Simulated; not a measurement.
# Ba2CaTeO6, PBE: a self-consistent calculation at fixed positions

Program: an electronic-structure code (development build), plane waves with its own PAW datasets. The cell is strained, with displaced atoms. It was generated, and needn't be a real material.

## Input

Lengths are in Å, energies in eV and positions fractional. Keys for the starting density, mixing and convergence are left out.

```yaml
crystal:
  lattice:
    - [0.001535, 4.17509, 4.175269]
    - [4.16397, 0.002475, 4.17433]
    - [4.16839, 4.17857, -0.001945]
  atoms:
    - { symbol: Ba, position: [0.250368, 0.273906, 0.22693] }
    - { symbol: Ba, position: [0.755483, 0.753349, 0.733858] }
    - { symbol: Ca, position: [0.981407, 0.014868, 0.967144] }
    - { symbol: Te, position: [0.486247, 0.46938, 0.513371] }
    - { symbol: O, position: [0.702862, 0.245973, 0.280755] }
    - { symbol: O, position: [0.29167, 0.733284, 0.246974] }
    - { symbol: O, position: [0.287697, 0.755758, 0.706634] }
    - { symbol: O, position: [0.723929, 0.308874, 0.681643] }
    - { symbol: O, position: [0.25357, 0.279235, 0.738815] }
    - { symbol: O, position: [0.721229, 0.808012, 0.248141] }
kpoints:
  mp_grid: { grid: [4, 4, 4], shift: [0.0, 0.0, 0.5] }
magnetization:
  spin_polarized: false
scf:
  occupations: { method: methfessel_paxton, width: 0.2118 }
  lower_state_search: "off"
hamiltonian:
  pseudopotentials: { kind: paw }
  xc: pbe
basis:
  ecutwfc: 420
```

## Result

- Free energy: -24106.4106 eV per cell, -2410.6411 eV per atom (its zero depends on the PAW datasets)
- Energy extrapolated to zero smearing: -24106.4106 eV per cell
- Valence electrons: 82
- k-points at the start of the run: 32
- Spin: not polarised

Electrons near each atom are the smooth valence density's integral over a sphere (radii in Å: Ba 1.40, Ca 1.40, Te 1.40, O 0.95). The spheres may overlap, only waves up to 11 Å⁻¹ are summed, and the values aren't ionic charges.

| Atom | Electrons |
|---|---|
| Ba 1 | 7.39 |
| Ba 2 | 7.38 |
| Ca 3 | 9.05 |
| Te 4 | 15.79 |
| O 5 | 5.75 |
| O 6 | 5.69 |
| O 7 | 5.69 |
| O 8 | 5.91 |
| O 9 | 5.87 |
| O 10 | 5.65 |

Long-wave Fourier components of the smooth valence density, as its integral over the cell times exp(-iG·r), in electrons:

| h k l | d, Å | Re | Im |
|---|---|---|---|
| 0 0 1 | 4.822 | -9.50 | 1.85 |
| 1 1 1 | 4.819 | -5.30 | -0.57 |
| 1 0 0 | 4.816 | -10.8 | -0.20 |
| 0 1 0 | 4.815 | -6.45 | -2.68 |
| 1 1 0 | 4.176 | 17.3 | 4.87 |
| 1 0 1 | 4.176 | 18.9 | 1.49 |
| 0 1 1 | 4.165 | 17.9 | -0.19 |
| 0 1 -1 | 2.953 | 13.0 | 4.68 |
| 2 1 1 | 2.952 | 11.8 | 5.95 |
| 1 1 2 | 2.951 | 12.7 | 0.21 |
| 1 0 -1 | 2.950 | 12.9 | -2.61 |
| 1 2 1 | 2.948 | 12.3 | 6.16 |
| 1 -1 0 | 2.947 | 12.6 | 2.75 |
| 1 0 2 | 2.519 | -0.81 | 4.78 |

This state isn't known to be the ground state.
